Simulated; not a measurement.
# Pd2Cl4, r2SCAN +U: a self-consistent calculation at fixed positions

Program: an electronic-structure code (development build), plane waves with its own PAW datasets. The cell is a known structure type with other elements put in, at an estimated volume. It was generated, and needn't be a real material.

## Input

Lengths are in Å, energies in eV and positions fractional. Keys for the starting density, mixing and convergence are left out.

```yaml
crystal:
  lattice:
    - [6.10001489, 0.0, 0.0]
    - [0.0, 6.10001489, 0.0]
    - [0.0, 0.0, 4.00985501]
  atoms:
    - { symbol: Pd, position: [0.0, 0.0, 0.0], spin: 2.0 }
    - { symbol: Pd, position: [0.5, 0.5, 0.5], spin: -2.0 }
    - { symbol: Cl, position: [0.304, 0.304, 0.0] }
    - { symbol: Cl, position: [0.696, 0.696, 0.0] }
    - { symbol: Cl, position: [0.804, 0.196, 0.5] }
    - { symbol: Cl, position: [0.196, 0.804, 0.5] }
kpoints:
  mp_grid: { grid: [3, 3, 5], shift: [0.5, 0.5, 0.0] }
magnetization:
  spin_polarized: true
scf:
  occupations: { method: fermi_dirac, width: 0.0486 }
hamiltonian:
  pseudopotentials: { kind: paw }
  xc: r2scan
  hubbard:
    projectors: all-electron-ortho-atomic
    sites: [{ species: Pd, l: d, u_eff: 1.74 }]
basis:
  ecutwfc: 500
```

## Result

- Free energy: -18307.6809 eV per cell, -3051.2801 eV per atom (its zero depends on the PAW datasets)
- Energy extrapolated to zero smearing: -18307.6809 eV per cell
- Valence electrons: 64
- k-points at the start of the run: 12
- Spin: collinear
- Total spin moment of the cell: about 0.0 μB

Electrons near each atom are the smooth valence density's integral over a sphere (radii in Å: Pd 1.40, Cl 1.28). The spheres may overlap, only waves up to 11 Å⁻¹ are summed, and the values aren't ionic charges. The spin moments are the program's own, from other spheres that don't overlap.

| Atom | Electrons | Spin moment, μB |
|---|---|---|
| Pd 1 | 16.77 | 1.22 |
| Pd 2 | 16.77 | -1.22 |
| Cl 3 | 6.16 | -0.09 |
| Cl 4 | 6.16 | -0.09 |
| Cl 5 | 6.16 | 0.09 |
| Cl 6 | 6.16 | 0.09 |

Long-wave Fourier components of the smooth valence density, as the integral over the cell of the density times exp(-iG·r), in electrons:

| h k l | d, Å | Re | Im |
|---|---|---|---|
| 1 1 0 | 4.313 | 30.4 | 0.00 |
| 1 -1 0 | 4.313 | 30.4 | 0.00 |
| 0 1 1 | 3.351 | 19.5 | 0.00 |
| 0 1 -1 | 3.351 | 19.5 | 0.00 |
| 1 0 1 | 3.351 | 19.5 | 0.00 |
| 1 0 -1 | 3.351 | 19.5 | 0.00 |
| 0 2 0 | 3.050 | 12.4 | 0.00 |
| 2 0 0 | 3.050 | 12.4 | 0.00 |
| 1 1 1 | 2.937 | -12.0 | 0.00 |
| 1 1 -1 | 2.937 | -12.0 | 0.00 |
| 1 -1 1 | 2.937 | 12.0 | 0.00 |
| 1 -1 -1 | 2.937 | 12.0 | 0.00 |
| 1 2 0 | 2.728 | 7.12 | 0.00 |
| 1 -2 0 | 2.728 | -7.12 | 0.00 |

This state isn't known to be the ground state.
